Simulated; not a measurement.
# N2CW2, a composed functional: a self-consistent calculation at fixed positions

Program: an electronic-structure code (development build), plane waves with its own PAW datasets. The cell is a known structure type with other elements put in, at an estimated volume. It was generated, and needn't be a real material.

## Input

Lengths are in Å, energies in eV and positions fractional. Keys for the starting density, mixing and convergence are left out.

```yaml
crystal:
  lattice:
    - [0.0, 3.868178, 0.0]
    - [3.868178, 0.0, 0.0]
    - [1.934089, 1.934089, -4.546971]
  atoms:
    - { symbol: "N", position: [0.1419, 0.1419, 0.7162] }
    - { symbol: "N", position: [0.8581, 0.8581, 0.2838] }
    - { symbol: C, position: [0.0, 0.0, 0.0] }
    - { symbol: W, position: [0.75, 0.25, 0.5] }
    - { symbol: W, position: [0.25, 0.75, 0.5] }
kpoints:
  mp_grid: { grid: [5, 5, 4], shift: [0.0, 0.0, 0.0] }
magnetization:
  spin_polarized: false
scf:
  occupations: { method: gaussian, width: 0.0116 }
  lower_state_search: "off"
hamiltonian:
  pseudopotentials: { kind: paw }
  xc:
    exchange: { pbe: { weight: 1.0, kappa: 1.027, mu: 0.1416 } }
    correlation: lda
basis:
  ecutwfc: 420
```

## Result

- Free energy: -21732.7486 eV per cell, -4346.5497 eV per atom (its zero depends on the PAW datasets)
- Energy extrapolated to zero smearing: -21732.7484 eV per cell
- Valence electrons: 42
- k-points at the start of the run: 33
- Spin: not polarised

Electrons near each atom are the smooth valence density's integral over a sphere (radii in Å: N 1.02, C 1.06, W 1.40). The spheres may overlap, only waves up to 11 Å⁻¹ are summed, and the values aren't ionic charges.

| Atom | Electrons |
|---|---|
| N 1 | 5.46 |
| N 2 | 5.46 |
| C 3 | 4.88 |
| W 4 | 12.73 |
| W 5 | 12.73 |

Long-wave Fourier components of the smooth valence density, as its integral over the cell times exp(-iG·r), in electrons:

| h k l | d, Å | Re | Im |
|---|---|---|---|
| 0 0 1 | 4.547 | -19.4 | 0.00 |
| 0 1 0 | 3.559 | 7.18 | 0.00 |
| 0 1 1 | 3.559 | 7.18 | 0.00 |
| 1 0 0 | 3.559 | 7.18 | 0.00 |
| 1 0 1 | 3.559 | 7.18 | 0.00 |
| 1 1 1 | 2.735 | -4.93 | 0.00 |
| 1 -1 0 | 2.735 | -4.93 | 0.00 |
| 0 1 2 | 2.386 | -3.16 | 0.00 |
| 0 1 -1 | 2.386 | -3.16 | 0.00 |
| 1 0 2 | 2.386 | -3.16 | 0.00 |
| 1 0 -1 | 2.386 | -3.16 | 0.00 |
| 1 1 0 | 2.344 | 11.0 | 0.00 |
| 1 1 2 | 2.344 | 11.1 | 0.00 |
| 1 -1 1 | 2.344 | 11.1 | 0.00 |

This state isn't known to be the ground state.
